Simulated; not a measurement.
# Cu2Sc2O4, PBE +U: a self-consistent calculation at fixed positions

Program: an electronic-structure code (development build), plane waves with its own PAW datasets. The cell matches entry 4000166 of the Crystallography Open Database, at 1.040 times its volume per atom.

## Input

Lengths are in Å, energies in eV and positions fractional. Keys for the starting density, mixing and convergence are left out.

```yaml
crystal:
  lattice:
    - [3.27802963, 0.0, 0.0]
    - [-1.63901482, 2.83885856, 0.0]
    - [0.0, 0.0, 11.5724364]
  atoms:
    - { symbol: Cu, position: [0.3333, 0.6667, 0.25], spin: 1, spin_axis: [0.0, 0.0, 1.0] }
    - { symbol: Cu, position: [0.6666, 0.3333, 0.75], spin: 1, spin_axis: [0.0, 0.0, 1.0] }
    - { symbol: Sc, position: [0.0, 0.0, 0.0] }
    - { symbol: Sc, position: [0.0, 0.0, 0.5] }
    - { symbol: O, position: [0.3333, 0.6667, 0.08984] }
    - { symbol: O, position: [0.6666, 0.3333, 0.58984] }
    - { symbol: O, position: [0.3333, 0.6667, 0.41016] }
    - { symbol: O, position: [0.6667, 0.3334, 0.91016] }
kpoints:
  mp_grid: { grid: [6, 6, 2], shift: [0.0, 0.0, 0.0] }
magnetization:
  noncollinear: true
  spin_orbit: false
scf:
  occupations: { method: fermi_dirac }
hamiltonian:
  pseudopotentials: { kind: paw }
  xc: pbe
  hubbard:
    projectors: all-electron-ortho-atomic
    sites: [{ species: Cu, l: d, u_eff: 6.85 }]
basis:
  ecutwfc: 420
```

## Result

- Free energy: -19799.0294 eV per cell, -2474.8787 eV per atom (its zero depends on the PAW datasets)
- Energy extrapolated to zero smearing: -19799.0294 eV per cell
- Valence electrons: 84
- k-points at the start of the run: 72
- Spin: spinor wavefunctions, with every site's spin moment under 0.01 μB

Electrons near each atom are the smooth valence density's integral over a sphere (radii in Å: Cu 1.40, Sc 1.40, O 0.95). The spheres may overlap, only waves up to 11 Å⁻¹ are summed, and the values aren't ionic charges.

| Atom | Electrons |
|---|---|
| Cu 1 | 18.92 |
| Cu 2 | 18.92 |
| Sc 3 | 9.80 |
| Sc 4 | 9.80 |
| O 5 | 5.73 |
| O 6 | 5.73 |
| O 7 | 5.73 |
| O 8 | 5.73 |

Eigenvalues of the Hubbard occupation matrices (spin and orbital together):

- Cu 1 3d: 0.90 0.90 1.00 1.00 1.00 1.00 1.00 1.00 1.00 1.00
- Cu 2 3d: 0.90 0.90 1.00 1.00 1.00 1.00 1.00 1.00 1.00 1.00

Long-wave Fourier components of the smooth valence density, as its integral over the cell times exp(-iG·r), in electrons:

| h k l | d, Å | Re | Im |
|---|---|---|---|
| 0 0 2 | 5.786 | -7.23 | 0.00 |
| 0 0 4 | 2.893 | 29.9 | 0.00 |
| 0 1 0 | 2.839 | -11.0 | 0.00 |
| 1 -1 0 | 2.839 | -11.0 | -0.01 |
| 1 0 0 | 2.839 | -11.0 | -0.01 |
| 0 1 1 | 2.757 | 32.1 | 0.00 |
| 0 1 -1 | 2.757 | -32.1 | 0.00 |
| 1 -1 1 | 2.757 | 32.1 | 0.01 |
| 1 -1 -1 | 2.757 | -32.1 | -0.01 |
| 1 0 1 | 2.757 | -32.1 | -0.01 |
| 1 0 -1 | 2.757 | 32.1 | 0.01 |
| 0 1 2 | 2.549 | 20.8 | 0.00 |
| 0 1 -2 | 2.549 | 20.8 | 0.00 |
| 1 -1 2 | 2.549 | 20.9 | 0.00 |

This state isn't known to be the ground state.
